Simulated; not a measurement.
# CH4, PBE: a self-consistent calculation at fixed positions

Program: an electronic-structure code (development build), plane waves with its own PAW datasets. The system is an isolated atom, molecule or cluster in a periodic box.

## Input

Lengths are in Å, energies in eV and positions fractional. Keys for the starting density, mixing and convergence are left out.

```yaml
crystal:
  lattice:
    - [8.602582, 0.0, 0.0]
    - [0.0, 8.65219, 0.0]
    - [0.0, 0.0, 8.753711]
  atoms:
    - { symbol: C, position: [0.472786538, 0.515462224, 0.52474689] }
    - { symbol: H, position: [0.58729947, 0.550222049, 0.565728645] }
    - { symbol: H, position: [0.438631812, 0.410334256, 0.536511178] }
    - { symbol: H, position: [0.41270053, 0.589665744, 0.594424576] }
    - { symbol: H, position: [0.461236072, 0.55976633, 0.405575424] }
kpoints:
  mp_grid: { grid: [1, 1, 1], shift: [0.0, 0.0, 0.0] }
magnetization:
  spin_polarized: false
scf:
  occupations: { method: fermi_dirac }
  lower_state_search: "off"
hamiltonian:
  pseudopotentials: { kind: paw }
  xc: pbe
basis:
  ecutwfc: 420
```

## Result

- Free energy: -315.0721 eV per cell, -63.0144 eV per atom (its zero depends on the PAW datasets)
- Energy extrapolated to zero smearing: -315.0721 eV per cell
- Valence electrons: 8
- k-points at the start of the run: 1
- Spin: not polarised

Electrons near each atom are the smooth valence density's integral over a sphere (radii in Å: C 1.06, H 0.66). The spheres may overlap, only waves up to 11 Å⁻¹ are summed, and the values aren't ionic charges.

| Atom | Electrons |
|---|---|
| C 1 | 4.79 |
| H 2 | 0.87 |
| H 3 | 1.05 |
| H 4 | 0.96 |
| H 5 | 0.84 |

Long-wave Fourier components of the smooth valence density, as its integral over the cell times exp(-iG·r), in electrons:

| h k l | d, Å | Re | Im |
|---|---|---|---|
| 0 0 1 | 8.754 | -7.10 | 1.17 |
| 0 1 0 | 8.652 | -7.15 | 0.99 |
| 1 0 0 | 8.603 | -7.11 | -1.21 |
| 0 1 1 | 6.154 | 6.23 | -1.82 |
| 0 1 -1 | 6.154 | 6.50 | 0.22 |
| 1 0 1 | 6.136 | 6.46 | 0.09 |
| 1 0 -1 | 6.136 | 6.20 | 2.04 |
| 1 1 0 | 6.100 | 6.46 | 0.19 |
| 1 -1 0 | 6.100 | 6.29 | 1.89 |
| 1 1 1 | 5.005 | -5.74 | 0.64 |
| 1 1 -1 | 5.005 | -5.74 | -1.09 |
| 1 -1 1 | 5.005 | -5.83 | -0.75 |
| 1 -1 -1 | 5.005 | -5.46 | -2.44 |
| 0 0 2 | 4.377 | 4.95 | -1.90 |

This state isn't known to be the ground state.
